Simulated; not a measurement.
# F5TlCs3, PBE: a self-consistent calculation at fixed positions

Program: an electronic-structure code (development build), plane waves with its own PAW datasets. The cell is a crystal's, with a point defect. It was generated, and needn't be a real material.

## Input

Lengths are in Å, energies in eV and positions fractional. Keys for the starting density, mixing and convergence are left out.

```yaml
crystal:
  lattice:
    - [0.007087, 6.427488, 0.096793]
    - [6.550971, 0.007087, 0.089644]
    - [3.215394, 3.148577, -4.762547]
  atoms:
    - { symbol: F, position: [0.312223, 0.010472, 0.975343] }
    - { symbol: F, position: [0.994717, 0.711381, 0.00106] }
    - { symbol: F, position: [0.722627, 0.01255, 0.981783] }
    - { symbol: Tl, position: [0.015093, 0.999401, 0.989078] }
    - { symbol: F, position: [0.210932, 0.200918, 0.588074] }
    - { symbol: F, position: [0.799949, 0.782171, 0.407641] }
    - { symbol: Cs, position: [0.496204, 0.50128, 0.001846] }
    - { symbol: Cs, position: [0.730376, 0.250108, 0.508832] }
    - { symbol: Cs, position: [0.250463, 0.742548, 0.48859] }
kpoints:
  mp_grid: { grid: [4, 4, 4], shift: [0.0, 0.0, 0.0] }
magnetization:
  spin_polarized: false
scf:
  occupations: { method: fermi_dirac }
  lower_state_search: "off"
hamiltonian:
  pseudopotentials: { kind: paw }
  xc: pbe
basis:
  ecutwfc: 420
```

## Result

- Free energy: -32499.0612 eV per cell, -3611.0068 eV per atom (its zero depends on the PAW datasets)
- Energy extrapolated to zero smearing: -32499.0135 eV per cell
- Valence electrons: 75
- k-points at the start of the run: 36
- Spin: not polarised

Electrons near each atom are the smooth valence density's integral over a sphere (radii in Å: F 0.96, Tl 1.40, Cs 1.40). The spheres may overlap, only waves up to 11 Å⁻¹ are summed, and the values aren't ionic charges.

| Atom | Electrons |
|---|---|
| F 1 | 6.82 |
| F 2 | 6.83 |
| F 3 | 6.79 |
| Tl 4 | 12.55 |
| F 5 | 6.77 |
| F 6 | 6.73 |
| Cs 7 | 6.69 |
| Cs 8 | 6.73 |
| Cs 9 | 6.71 |

Long-wave Fourier components of the smooth valence density, as its integral over the cell times exp(-iG·r), in electrons:

| h k l | d, Å | Re | Im |
|---|---|---|---|
| 0 1 0 | 5.497 | 18.9 | 5.59 |
| 1 0 0 | 5.431 | 10.1 | -0.61 |
| 0 1 1 | 5.363 | 20.9 | 8.26 |
| 1 0 1 | 5.287 | 11.2 | -0.37 |
| 0 0 1 | 4.853 | 12.6 | 2.03 |
| 1 1 1 | 4.590 | 12.0 | 5.47 |
| 1 -1 0 | 4.583 | 11.9 | -8.29 |
| 1 1 0 | 3.403 | 4.03 | 5.91 |
| 1 -1 -1 | 3.335 | 4.00 | -4.89 |
| 1 -1 1 | 3.329 | 4.15 | -4.96 |
| 0 2 1 | 3.275 | 35.9 | -0.67 |
| 1 1 2 | 3.271 | 4.20 | 5.82 |
| 2 0 1 | 3.213 | 25.1 | 0.61 |
| 0 1 -1 | 2.932 | 5.03 | 2.23 |

This state isn't known to be the ground state.
